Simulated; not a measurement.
# Pd4Sn4, r2SCAN: a self-consistent calculation at fixed positions

Program: an electronic-structure code (development build), plane waves with its own PAW datasets. The cell is a known structure type with other elements put in, at an estimated volume. It was generated, and needn't be a real material.

## Input

Lengths are in Å, energies in eV and positions fractional. Keys for the starting density, mixing and convergence are left out.

```yaml
crystal:
  lattice:
    - [5.311881, 0.0, 0.0]
    - [0.0, 5.311881, 0.0]
    - [0.0, 0.0, 5.311881]
  atoms:
    - { symbol: Pd, position: [0.3924, 0.3924, 0.3924] }
    - { symbol: Pd, position: [0.1076, 0.6076, 0.8924] }
    - { symbol: Pd, position: [0.8924, 0.1076, 0.6076] }
    - { symbol: Pd, position: [0.6076, 0.8924, 0.1076] }
    - { symbol: Sn, position: [0.09295, 0.09295, 0.09295] }
    - { symbol: Sn, position: [0.40705, 0.90705, 0.59295] }
    - { symbol: Sn, position: [0.59295, 0.40705, 0.90705] }
    - { symbol: Sn, position: [0.90705, 0.59295, 0.40705] }
kpoints:
  mp_grid: { grid: [4, 4, 4], shift: [0.5, 0.5, 0.5] }
magnetization:
  spin_polarized: false
scf:
  occupations: { method: fermi_dirac }
  lower_state_search: "off"
hamiltonian:
  pseudopotentials: { kind: paw }
  xc: r2scan
basis:
  ecutwfc: 500
```

## Result

- Free energy: -52100.4193 eV per cell, -6512.5524 eV per atom (its zero depends on the PAW datasets)
- Energy extrapolated to zero smearing: -52100.3747 eV per cell
- Valence electrons: 128
- k-points at the start of the run: 4
- Spin: not polarised

Electrons near each atom are the smooth valence density's integral over a sphere (radii in Å: Pd 1.40, Sn 1.40). The spheres may overlap, only waves up to 11 Å⁻¹ are summed, and the values aren't ionic charges.

| Atom | Electrons |
|---|---|
| Pd 1 | 17.32 |
| Pd 2 | 17.32 |
| Pd 3 | 17.32 |
| Pd 4 | 17.32 |
| Sn 5 | 12.29 |
| Sn 6 | 12.29 |
| Sn 7 | 12.29 |
| Sn 8 | 12.29 |

Long-wave Fourier components of the smooth valence density, as the integral over the cell of the density times exp(-iG·r), in electrons:

| h k l | d, Å | Re | Im |
|---|---|---|---|
| 0 1 1 | 3.756 | 0.00 | 8.78 |
| 0 1 -1 | 3.756 | 0.00 | 8.78 |
| 1 0 1 | 3.756 | 0.00 | 8.78 |
| 1 0 -1 | 3.756 | 0.00 | -8.78 |
| 1 1 0 | 3.756 | 0.00 | 8.78 |
| 1 -1 0 | 3.756 | 0.00 | 8.78 |
| 1 1 1 | 3.067 | -3.33 | 17.2 |
| 1 1 -1 | 3.067 | -3.33 | -17.2 |
| 1 -1 1 | 3.067 | -3.33 | -17.2 |
| 1 -1 -1 | 3.067 | -3.33 | 17.2 |
| 0 0 2 | 2.656 | 20.5 | 0.00 |
| 0 2 0 | 2.656 | 20.5 | 0.00 |
| 2 0 0 | 2.656 | 20.5 | 0.00 |
| 0 1 2 | 2.376 | 0.00 | -48.1 |

This state isn't known to be the ground state.
